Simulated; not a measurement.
# RbF, r2SCAN: a self-consistent calculation at fixed positions

Program: an electronic-structure code (development build), plane waves with its own PAW datasets. The cell is a known structure type with other elements put in, at an estimated volume. It was generated, and needn't be a real material.

## Input

Lengths are in Å, energies in eV and positions fractional. Keys for the starting density, mixing and convergence are left out.

```yaml
crystal:
  lattice:
    - [0.0, 3.049626, 3.049626]
    - [3.049626, 0.0, 3.049626]
    - [3.049626, 3.049626, 0.0]
  atoms:
    - { symbol: Rb, position: [0.0, 0.0, 0.0] }
    - { symbol: F, position: [0.5, 0.5, 0.5] }
kpoints:
  mp_grid: { grid: [5, 5, 5], shift: [0.0, 0.0, 0.0] }
magnetization:
  spin_polarized: false
scf:
  occupations: { method: fermi_dirac, width: 0.1223 }
  lower_state_search: "off"
hamiltonian:
  pseudopotentials: { kind: paw }
  xc: r2scan
basis:
  ecutwfc: 500
```

## Result

- Free energy: -4090.4060 eV per cell, -2045.2030 eV per atom (its zero depends on the PAW datasets)
- Energy extrapolated to zero smearing: -4090.4060 eV per cell
- Valence electrons: 16
- k-points at the start of the run: 10
- Spin: not polarised

Electrons near each atom are the smooth valence density's integral over a sphere (radii in Å: Rb 1.40, F 0.96). The spheres may overlap, only waves up to 11 Å⁻¹ are summed, and the values aren't ionic charges.

| Atom | Electrons |
|---|---|
| Rb 1 | 7.44 |
| F 2 | 6.68 |

Long-wave Fourier components of the smooth valence density, as its integral over the cell times exp(-iG·r), in electrons:

| h k l | d, Å | Re | Im |
|---|---|---|---|
| 0 0 1 | 3.521 | -1.07 | 0.00 |
| 0 1 0 | 3.521 | -1.07 | 0.00 |
| 1 0 0 | 3.521 | -1.07 | 0.00 |
| 1 1 1 | 3.521 | -1.07 | 0.00 |
| 0 1 1 | 3.050 | 9.97 | 0.00 |
| 1 0 1 | 3.050 | 9.97 | 0.00 |
| 1 1 0 | 3.050 | 9.97 | 0.00 |
| 0 1 -1 | 2.156 | 6.58 | 0.00 |
| 1 0 -1 | 2.156 | 6.58 | 0.00 |
| 1 1 2 | 2.156 | 6.58 | 0.00 |
| 1 2 1 | 2.156 | 6.58 | 0.00 |
| 1 -1 0 | 2.156 | 6.58 | 0.00 |
| 2 1 1 | 2.156 | 6.58 | 0.00 |
| 0 1 2 | 1.839 | -2.19 | 0.00 |

This state isn't known to be the ground state.
